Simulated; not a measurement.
# PrNi2Si2, PBE: a self-consistent calculation at fixed positions

Program: an electronic-structure code (development build), plane waves with its own PAW datasets. The cell matches entry 1537830 of the Crystallography Open Database, at 0.984 times its volume per atom.

## Input

Lengths are in Å, energies in eV and positions fractional. Keys for the starting density, mixing and convergence are left out.

```yaml
crystal:
  lattice:
    - [-2.01069175, 2.01069175, 4.7837853]
    - [2.01069175, -2.01069175, 4.7837853]
    - [2.01069175, 2.01069175, -4.7837853]
  atoms:
    - { symbol: Pr, position: [0.0, 0.0, 0.0] }
    - { symbol: Ni, position: [0.75, 0.25, 0.5] }
    - { symbol: Ni, position: [0.25, 0.75, 0.5] }
    - { symbol: Si, position: [0.371, 0.371, 0.0] }
    - { symbol: Si, position: [0.629, 0.629, 0.0] }
kpoints:
  mp_grid: { grid: [5, 5, 6], shift: [0.0, 0.0, 0.0] }
magnetization:
  spin_polarized: true
scf:
  occupations: { method: fermi_dirac }
hamiltonian:
  pseudopotentials: { kind: paw }
  xc: pbe
basis:
  ecutwfc: 420
```

## Result

- Free energy: -19889.6688 eV per cell, -3977.9338 eV per atom (its zero depends on the PAW datasets)
- Energy extrapolated to zero smearing: -19889.5460 eV per cell
- Valence electrons: 57
- k-points at the start of the run: 48
- Spin: collinear
- Total spin moment of the cell: about 1.9 μB

Electrons near each atom are the smooth valence density's integral over a sphere (radii in Å: Pr 1.40, Ni 1.38, Si 1.40). The spheres may overlap, only waves up to 11 Å⁻¹ are summed, and the values aren't ionic charges. The spin moments are the program's own, from other spheres that don't overlap.

| Atom | Electrons | Spin moment, μB |
|---|---|---|
| Pr 1 | 10.51 | 1.90 |
| Ni 2 | 17.93 | -0.03 |
| Ni 3 | 17.93 | -0.03 |
| Si 4 | 3.71 | -0.01 |
| Si 5 | 3.71 | -0.01 |

Long-wave Fourier components of the smooth valence density, as its integral over the cell times exp(-iG·r), in electrons:

| h k l | d, Å | Re | Im |
|---|---|---|---|
| 1 1 -1 | 4.784 | -23.2 | 0.00 |
| 0 1 0 | 3.707 | 4.84 | 0.00 |
| 0 1 -1 | 3.707 | 4.84 | 0.00 |
| 1 0 0 | 3.707 | 4.84 | 0.00 |
| 1 0 -1 | 3.707 | 4.84 | 0.00 |
| 0 0 1 | 2.844 | -19.6 | 0.00 |
| 1 -1 0 | 2.844 | -19.6 | 0.00 |
| 1 2 -2 | 2.499 | 4.93 | 0.00 |
| 1 2 -1 | 2.499 | 4.93 | 0.00 |
| 2 1 -1 | 2.499 | 4.93 | 0.00 |
| 2 1 -2 | 2.499 | 4.93 | 0.00 |
| 0 2 -1 | 2.444 | 28.1 | 0.00 |
| 1 1 0 | 2.444 | 28.1 | 0.00 |
| 1 1 -2 | 2.444 | 28.1 | 0.00 |

This state isn't known to be the ground state. An open f shell has many self-consistent states, and a run often ends in a higher one.
